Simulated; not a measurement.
# Zr4Ge8, a composed functional: a self-consistent calculation at fixed positions

Program: an electronic-structure code (development build), plane waves with its own PAW datasets. The cell is a known structure type with other elements put in, at an estimated volume. It was generated, and needn't be a real material.

## Input

Lengths are in Å, energies in eV and positions fractional. Keys for the starting density, mixing and convergence are left out.

```yaml
crystal:
  lattice:
    - [6.55597, 0.0, 0.0]
    - [0.0, 3.544457, 0.0]
    - [0.0, 0.0, 8.825616]
  atoms:
    - { symbol: Zr, position: [0.28038, 0.25, 0.16277] }
    - { symbol: Zr, position: [0.21962, 0.75, 0.66277] }
    - { symbol: Zr, position: [0.78038, 0.25, 0.33723] }
    - { symbol: Zr, position: [0.71962, 0.75, 0.83723] }
    - { symbol: Ge, position: [0.9049, 0.25, 0.6446] }
    - { symbol: Ge, position: [0.5951, 0.75, 0.1446] }
    - { symbol: Ge, position: [0.4049, 0.25, 0.8554] }
    - { symbol: Ge, position: [0.0951, 0.75, 0.3554] }
    - { symbol: Ge, position: [0.8908, 0.25, 0.0396] }
    - { symbol: Ge, position: [0.6092, 0.75, 0.5396] }
    - { symbol: Ge, position: [0.3908, 0.25, 0.4604] }
    - { symbol: Ge, position: [0.1092, 0.75, 0.9604] }
kpoints:
  mp_grid: { grid: [3, 5, 2], shift: [0.5, 0.5, 0.5] }
magnetization:
  spin_polarized: false
scf:
  occupations: { method: methfessel_paxton, width: 0.0934 }
  lower_state_search: "off"
hamiltonian:
  pseudopotentials: { kind: paw }
  xc: { exchange: r2scan, correlation: pbe }
basis:
  ecutwfc: 500
```

## Result

- Free energy: -51200.1007 eV per cell, -4266.6751 eV per atom (its zero depends on the PAW datasets)
- Energy extrapolated to zero smearing: -51200.0981 eV per cell
- Valence electrons: 160
- k-points at the start of the run: 6
- Spin: not polarised

Electrons near each atom are the smooth valence density's integral over a sphere (radii in Å: Zr 1.40, Ge 1.40). The spheres may overlap, only waves up to 11 Å⁻¹ are summed, and the values aren't ionic charges.

| Atom | Electrons |
|---|---|
| Zr 1 | 10.24 |
| Zr 2 | 10.24 |
| Zr 3 | 10.24 |
| Zr 4 | 10.24 |
| Ge 5 | 13.15 |
| Ge 6 | 13.15 |
| Ge 7 | 13.15 |
| Ge 8 | 13.15 |
| Ge 9 | 13.37 |
| Ge 10 | 13.37 |
| Ge 11 | 13.37 |
| Ge 12 | 13.37 |

Long-wave Fourier components of the smooth valence density, as its integral over the cell times exp(-iG·r), in electrons:

| h k l | d, Å | Re | Im |
|---|---|---|---|
| 1 0 1 | 5.263 | 8.11 | 0.00 |
| 1 0 -1 | 5.263 | 8.11 | 0.00 |
| 0 0 2 | 4.413 | 13.8 | 0.00 |
| 1 0 2 | 3.661 | 10.9 | 0.00 |
| 1 0 -2 | 3.661 | -10.9 | 0.00 |
| 0 1 1 | 3.289 | -0.21 | 0.00 |
| 0 1 -1 | 3.289 | 0.21 | 0.00 |
| 2 0 0 | 3.278 | -1.34 | 0.00 |
| 2 0 1 | 3.073 | -11.7 | 0.00 |
| 2 0 -1 | 3.073 | 11.7 | 0.00 |
| 1 1 1 | 2.940 | -1.39 | 0.00 |
| 1 1 -1 | 2.940 | -1.39 | 0.00 |
| 1 -1 1 | 2.940 | 1.39 | 0.00 |
| 1 -1 -1 | 2.940 | 1.39 | 0.00 |

This state isn't known to be the ground state.
